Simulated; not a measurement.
# NdBr, r2SCAN +U with spin-orbit coupling: a self-consistent calculation at fixed positions

Program: an electronic-structure code (development build), plane waves with its own PAW datasets. The cell is a known structure type with other elements put in, then strained and with its atoms displaced. It was generated, and needn't be a real material.

## Input

Lengths are in Å, energies in eV and positions fractional. Keys for the starting density, mixing and convergence are left out.

```yaml
crystal:
  lattice:
    - [0.000613, 3.17314, 3.177836]
    - [3.173978, 0.001592, 3.176857]
    - [3.17477, 3.172953, 0.000799]
  atoms:
    - { symbol: Nd, position: [0.058934, 0.012138, 0.962745], spin: 3, spin_axis: [0.70731, 0.7069, 0.00018] }
    - { symbol: Br, position: [0.477836, 0.488826, 0.502095] }
kpoints:
  mp_grid: { grid: [5, 5, 5], shift: [0.0, 0.0, 0.0] }
magnetization:
  noncollinear: true
  spin_orbit: true
scf:
  occupations: { method: fermi_dirac }
hamiltonian:
  pseudopotentials: { kind: paw_fr }
  xc: r2scan
  hubbard:
    projectors: all-electron-ortho-atomic
    sites: [{ species: Nd, l: f, u: 5.62, j: 0.64 }]
basis:
  ecutwfc: 500
```

## Result

- Free energy: -10122.1950 eV per cell, -5061.0975 eV per atom (its zero depends on the PAW datasets)
- Energy extrapolated to zero smearing: -10122.1762 eV per cell
- Valence electrons: 21
- k-points at the start of the run: 125
- Spin: spinor wavefunctions
- Total spin moment of the cell: about (3.2, 3.2, 0.0) μB

Electrons near each atom are the smooth valence density's integral over a sphere (radii in Å: Nd 1.40, Br 1.40). The spheres may overlap, only waves up to 11 Å⁻¹ are summed, and the values aren't ionic charges. The spin moments are the program's own, under a smooth weight round each atom that overlaps its neighbours', so an atom can show some of a neighbour's spin and they needn't add up to the total.

| Atom | Electrons | Spin moment (x, y, z), μB |
|---|---|---|
| Nd 1 | 11.73 | 2.60, 2.60, 0.00 |
| Br 2 | 6.20 | 0.02, 0.02, 0.00 |

Eigenvalues of the Hubbard occupation matrices (spin and orbital together):

- Nd 1 4f: 0.00 0.00 0.00 0.00 0.00 0.00 0.00 0.00 0.00 0.00 0.99 0.99 0.99 0.99

Long-wave Fourier components of the smooth valence density, as its integral over the cell times exp(-iG·r), in electrons:

| h k l | d, Å | Re | Im |
|---|---|---|---|
| 1 1 1 | 3.667 | 4.32 | -2.54 |
| 1 0 0 | 3.666 | 3.92 | -3.59 |
| 0 0 1 | 3.665 | 4.21 | 1.99 |
| 0 1 0 | 3.664 | 4.43 | -0.92 |
| 1 1 0 | 3.177 | 9.62 | -2.48 |
| 0 1 1 | 3.174 | 10.3 | 1.32 |
| 1 0 1 | 3.172 | 10.3 | -0.59 |
| 1 0 -1 | 2.245 | 4.93 | -2.28 |
| 2 1 1 | 2.245 | 4.92 | -1.96 |
| 1 2 1 | 2.245 | 5.48 | -0.89 |
| 1 1 2 | 2.244 | 5.70 | 0.34 |
| 0 1 -1 | 2.244 | 5.48 | -1.22 |
| 1 -1 0 | 2.243 | 5.53 | -1.18 |
| 2 2 1 | 1.916 | 1.93 | -2.08 |

This state isn't known to be the ground state. An open f shell has many self-consistent states, and a run often ends in a higher one.
